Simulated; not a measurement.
# F12Cd2Pd2, PBE: a self-consistent calculation at fixed positions

Program: an electronic-structure code (development build), plane waves with its own PAW datasets. The cell is a slab in vacuum. It was generated, and needn't be a real material.

## Input

Lengths are in Å, energies in eV and positions fractional. Keys for the starting density, mixing and convergence are left out.

```yaml
crystal:
  lattice:
    - [5.170067, 0.0, 0.0]
    - [-2.673901, 4.530675, 0.0]
    - [0.0, 0.0, 18.976494]
  atoms:
    - { symbol: F, position: [0.972262, 0.359295, 0.221881] }
    - { symbol: F, position: [0.619755, 0.699618, 0.494202] }
    - { symbol: F, position: [0.620757, 0.710825, 0.22855] }
    - { symbol: F, position: [0.269621, 0.999972, 0.490491] }
    - { symbol: F, position: [0.293962, 0.029626, 0.23144] }
    - { symbol: F, position: [0.964099, 0.356656, 0.483408] }
    - { symbol: F, position: [0.60485, 0.040773, 0.09431] }
    - { symbol: F, position: [0.291003, 0.371086, 0.360552] }
    - { symbol: F, position: [0.959289, 0.709914, 0.096588] }
    - { symbol: F, position: [0.635514, 0.014083, 0.357362] }
    - { symbol: F, position: [0.303621, 0.359807, 0.091389] }
    - { symbol: F, position: [0.999305, 0.690914, 0.357378] }
    - { symbol: Cd, position: [0.273572, 0.71221, 0.166693] }
    - { symbol: Cd, position: [0.996062, 0.080796, 0.428984] }
    - { symbol: Pd, position: [0.974826, 0.06038, 0.030491] }
    - { symbol: Pd, position: [0.627111, 0.375389, 0.288691] }
kpoints:
  mp_grid: { grid: [4, 4, 1], shift: [0.5, 0.0, 0.0] }
magnetization:
  spin_polarized: false
scf:
  occupations: { method: fermi_dirac }
  lower_state_search: "off"
hamiltonian:
  pseudopotentials: { kind: paw }
  xc: pbe
basis:
  ecutwfc: 420
```

## Result

- Free energy: -40136.9418 eV per cell, -2508.5589 eV per atom (its zero depends on the PAW datasets)
- Energy extrapolated to zero smearing: -40136.6305 eV per cell
- Valence electrons: 160
- k-points at the start of the run: 8
- Spin: not polarised

Electrons near each atom are the smooth valence density's integral over a sphere (radii in Å: F 0.96, Cd 1.40, Pd 1.40). The spheres may overlap, only waves up to 11 Å⁻¹ are summed, and the values aren't ionic charges.

| Atom | Electrons |
|---|---|
| F 1 | 6.63 |
| F 2 | 6.42 |
| F 3 | 6.60 |
| F 4 | 6.49 |
| F 5 | 6.65 |
| F 6 | 6.59 |
| F 7 | 6.59 |
| F 8 | 6.61 |
| F 9 | 6.62 |
| F 10 | 6.54 |
| F 11 | 6.60 |
| F 12 | 6.52 |
| Cd 13 | 18.91 |
| Cd 14 | 19.06 |
| Pd 15 | 16.82 |
| Pd 16 | 16.72 |

Long-wave Fourier components of the smooth valence density, as its integral over the cell times exp(-iG·r), in electrons:

| h k l | d, Å | Re | Im |
|---|---|---|---|
| 0 0 1 | 18.977 | -8.64 | -96.1 |
| 0 0 2 | 9.488 | 7.33 | -2.41 |
| 0 0 3 | 6.325 | -12.1 | -28.8 |
| 0 0 4 | 4.744 | 10.1 | 2.12 |
| 0 1 0 | 4.531 | 14.9 | -5.94 |
| 1 -1 0 | 4.528 | 9.63 | 9.20 |
| 1 0 0 | 4.452 | 18.2 | -6.19 |
| 0 1 1 | 4.407 | 0.89 | 13.7 |
| 0 1 -1 | 4.407 | 0.98 | 6.37 |
| 1 -1 1 | 4.405 | -9.11 | 9.89 |
| 1 -1 -1 | 4.405 | -4.94 | -2.58 |
| 1 0 1 | 4.335 | -6.33 | -5.80 |
| 1 0 -1 | 4.335 | 4.08 | -9.10 |
| 0 1 2 | 4.088 | 51.5 | -4.76 |

This state isn't known to be the ground state.
